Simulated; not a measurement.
# TlS2Cr, PBE: a self-consistent calculation at fixed positions

Program: an electronic-structure code (development build), plane waves with its own PAW datasets. The cell matches entry 1530653 of the Crystallography Open Database, at 1.020 times its volume per atom.

## Input

Lengths are in Å, energies in eV and positions fractional. Keys for the starting density, mixing and convergence are left out.

```yaml
crystal:
  lattice:
    - [3.561928, 0.0, 0.0]
    - [-1.780964, 3.084722, 0.0]
    - [-1.780964, 1.028237, 7.356086]
  atoms:
    - { symbol: Tl, position: [0.1667, 0.8333, 0.5001] }
    - { symbol: S, position: [0.39, 0.61, 0.17] }
    - { symbol: Cr, position: [0.0, 0.0, 0.0] }
    - { symbol: S, position: [0.61, 0.39, 0.83] }
kpoints:
  mp_grid: { grid: [6, 6, 3], shift: [0.5, 0.5, 0.5] }
magnetization:
  spin_polarized: false
scf:
  occupations: { method: fermi_dirac }
  lower_state_search: "off"
hamiltonian:
  pseudopotentials: { kind: paw }
  xc: pbe
basis:
  ecutwfc: 420
```

## Result

- Free energy: -16627.2795 eV per cell, -4156.8199 eV per atom (its zero depends on the PAW datasets)
- Energy extrapolated to zero smearing: -16627.1800 eV per cell
- Valence electrons: 39
- k-points at the start of the run: 33
- Spin: not polarised

Electrons near each atom are the smooth valence density's integral over a sphere (radii in Å: Tl 1.40, S 1.32, Cr 1.40). The spheres may overlap, only waves up to 11 Å⁻¹ are summed, and the values aren't ionic charges.

| Atom | Electrons |
|---|---|
| Tl 1 | 11.18 |
| S 2 | 5.37 |
| Cr 3 | 13.46 |
| S 4 | 5.37 |

Long-wave Fourier components of the smooth valence density, as its integral over the cell times exp(-iG·r), in electrons:

| h k l | d, Å | Re | Im |
|---|---|---|---|
| 0 0 1 | 7.356 | 6.53 | 0.01 |
| 0 0 2 | 3.678 | 15.0 | -0.01 |
| 0 1 0 | 3.055 | 8.80 | 6.10 |
| 1 0 0 | 3.055 | 8.80 | -6.10 |
| 1 -1 -1 | 3.055 | 8.79 | 6.10 |
| 1 0 -1 | 2.971 | 6.85 | 5.93 |
| 0 1 1 | 2.971 | 6.85 | -5.93 |
| 1 -1 0 | 2.971 | 6.86 | -5.93 |
| 0 1 -1 | 2.692 | 1.67 | -5.30 |
| 1 0 1 | 2.692 | 1.67 | 5.30 |
| 1 -1 -2 | 2.692 | 1.67 | -5.30 |
| 0 1 2 | 2.528 | 14.5 | 4.88 |
| 1 0 -2 | 2.528 | 14.5 | -4.88 |
| 1 -1 1 | 2.528 | 14.5 | 4.88 |

This state isn't known to be the ground state.
